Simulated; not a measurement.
# Cs2PbCl6, ωPBEh: a self-consistent calculation at fixed positions

Program: an electronic-structure code (development build), plane waves with its own PAW datasets. The cell is strained, with displaced atoms. It was generated, and needn't be a real material.

## Input

Lengths are in Å, energies in eV and positions fractional. Keys for the starting density, mixing and convergence are left out.

```yaml
crystal:
  lattice:
    - [-0.126051, 5.190654, 5.357069]
    - [5.018923, -0.033825, 5.264844]
    - [4.986106, 5.065611, -0.001007]
  atoms:
    - { symbol: Cs, position: [0.232116, 0.257336, 0.25486] }
    - { symbol: Cs, position: [0.745629, 0.75706, 0.743729] }
    - { symbol: Pb, position: [0.003044, 0.977743, 0.009602] }
    - { symbol: Cl, position: [0.737704, 0.262523, 0.233071] }
    - { symbol: Cl, position: [0.23809, 0.766446, 0.219693] }
    - { symbol: Cl, position: [0.238399, 0.7942, 0.743556] }
    - { symbol: Cl, position: [0.732498, 0.246699, 0.763175] }
    - { symbol: Cl, position: [0.230808, 0.253804, 0.762328] }
    - { symbol: Cl, position: [0.755912, 0.745124, 0.25479] }
kpoints:
  mp_grid: { grid: [2, 2, 2], shift: [0, 0, 0] }
magnetization:
  spin_polarized: false
scf:
  occupations: { method: fermi_dirac }
hamiltonian:
  pseudopotentials: { kind: paw }
  xc: wpbeh
basis:
  ecutwfc: 420
```

## Result

The hybrid ran on the mesh above. Its free energy and density were then corrected to a 3×3×3 mesh, by adding the change that a PBE run showed between the two meshes.

- Free energy: -29737.8704 eV per cell, -3304.2078 eV per atom (its zero depends on the PAW datasets)
- Valence electrons: 74
- k-points at the start of the run: 8
- Spin: not polarised

Electrons near each atom are the smooth valence density's integral over a sphere (radii in Å: Cs 1.40, Pb 1.40, Cl 1.28). The spheres may overlap, only waves up to 11 Å⁻¹ are summed, and the values aren't ionic charges.

| Atom | Electrons |
|---|---|
| Cs 1 | 6.68 |
| Cs 2 | 6.68 |
| Pb 3 | 12.08 |
| Cl 4 | 6.19 |
| Cl 5 | 6.30 |
| Cl 6 | 6.30 |
| Cl 7 | 6.18 |
| Cl 8 | 6.21 |
| Cl 9 | 6.21 |

Long-wave Fourier components of the smooth valence density, as the integral over the cell of the density times exp(-iG·r), in electrons:

| h k l | d, Å | Re | Im |
|---|---|---|---|
| 1 0 0 | 6.104 | 12.8 | -0.06 |
| 0 1 0 | 5.964 | 12.8 | 1.10 |
| 0 0 1 | 5.908 | 13.2 | -0.49 |
| 1 1 1 | 5.905 | 13.8 | 0.67 |
| 1 1 0 | 5.310 | 9.81 | -0.06 |
| 1 0 1 | 5.143 | 10.1 | -1.84 |
| 0 1 1 | 5.063 | 10.2 | 2.05 |
| 2 1 1 | 3.726 | 8.32 | -0.47 |
| 1 0 -1 | 3.697 | 8.10 | 0.39 |
| 1 -1 0 | 3.665 | 8.35 | -3.52 |
| 0 1 -1 | 3.663 | 7.85 | -0.52 |
| 1 2 1 | 3.633 | 8.30 | 4.01 |
| 1 1 2 | 3.554 | 8.32 | -1.99 |
| 2 1 0 | 3.219 | 4.75 | 0.56 |

This state isn't known to be the ground state.
